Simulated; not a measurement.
# Ru2Al2Hg3Ti3, r2SCAN +U: a self-consistent calculation at fixed positions

Program: an electronic-structure code (development build), plane waves with its own PAW datasets. The cell is a stack of two films. It was generated, and needn't be a real material.

## Input

Lengths are in Å, energies in eV and positions fractional. Keys for the starting density, mixing and convergence are left out.

```yaml
crystal:
  lattice:
    - [3.474023, -0.017602, -0.055439]
    - [0.015019, -3.005922, -0.016754]
    - [-0.253304, 0.089717, 15.749992]
  atoms:
    - { symbol: Ru, position: [0.20654, 0.68931, 0.116372] }
    - { symbol: Ru, position: [0.226726, 0.674394, 0.275836] }
    - { symbol: Al, position: [0.733263, 0.165347, 0.036111] }
    - { symbol: Al, position: [0.709112, 0.16258, 0.199458] }
    - { symbol: Hg, position: [0.620135, 0.679075, 0.389123] }
    - { symbol: Hg, position: [0.606056, 0.71477, 0.604966] }
    - { symbol: Hg, position: [0.60802, 0.722046, 0.820138] }
    - { symbol: Ti, position: [0.100304, 0.222352, 0.495769] }
    - { symbol: Ti, position: [0.105931, 0.21956, 0.718005] }
    - { symbol: Ti, position: [0.113936, 0.226041, 0.929631] }
kpoints:
  mp_grid: { grid: [5, 6, 2], shift: [0.0, 0.5, 0.5] }
magnetization:
  spin_polarized: false
scf:
  occupations: { method: fermi_dirac }
  lower_state_search: "off"
hamiltonian:
  pseudopotentials: { kind: paw }
  xc: r2scan
  hubbard:
    projectors: all-electron-ortho-atomic
    sites:
      - { species: Ru, l: d, u: 3.76, j: 0.82 }
      - { species: Ti, l: d, u: 4.12, j: 0.61 }
basis:
  ecutwfc: 500
```

## Result

- Free energy: -61840.7293 eV per cell, -6184.0729 eV per atom (its zero depends on the PAW datasets)
- Energy extrapolated to zero smearing: -61840.6031 eV per cell
- Valence electrons: 134
- k-points at the start of the run: 30
- Spin: not polarised

Electrons near each atom are the smooth valence density's integral over a sphere (radii in Å: Ru 1.40, Al 1.40, Hg 1.40, Ti 1.40). The spheres may overlap, only waves up to 11 Å⁻¹ are summed, and the values aren't ionic charges.

| Atom | Electrons |
|---|---|
| Ru 1 | 15.46 |
| Ru 2 | 15.70 |
| Al 3 | 2.69 |
| Al 4 | 2.54 |
| Hg 5 | 19.14 |
| Hg 6 | 18.89 |
| Hg 7 | 18.94 |
| Ti 8 | 10.76 |
| Ti 9 | 10.79 |
| Ti 10 | 10.94 |

Eigenvalues of the Hubbard occupation matrices (for one spin):

- Ru 1 4d: 0.70 0.71 0.76 0.83 0.84
- Ru 2 4d: 0.69 0.75 0.78 0.83 0.89
- Ti 8 3d: 0.11 0.15 0.20 0.43 0.61
- Ti 9 3d: 0.10 0.16 0.19 0.49 0.57
- Ti 10 3d: 0.12 0.18 0.23 0.30 0.66

Long-wave Fourier components of the smooth valence density, as its integral over the cell times exp(-iG·r), in electrons:

| h k l | d, Å | Re | Im |
|---|---|---|---|
| 0 0 1 | 15.743 | -12.8 | 4.06 |
| 0 0 2 | 7.872 | -8.29 | 6.89 |
| 0 0 3 | 5.248 | -4.70 | -1.73 |
| 0 0 4 | 3.936 | -18.0 | -10.6 |
| 1 0 0 | 3.473 | -8.73 | -7.78 |
| 1 0 -1 | 3.414 | 28.0 | -9.63 |
| 1 0 1 | 3.369 | -5.41 | -18.8 |
| 1 0 -2 | 3.215 | 16.6 | 10.9 |
| 0 0 5 | 3.149 | 1.93 | 1.16 |
| 1 0 2 | 3.140 | -5.47 | -3.22 |
| 0 1 0 | 3.006 | -14.2 | 31.4 |
| 0 1 -1 | 2.958 | -9.13 | -14.2 |
| 0 1 1 | 2.946 | 15.5 | 1.72 |
| 1 0 -3 | 2.939 | -4.68 | 0.81 |

This state isn't known to be the ground state.
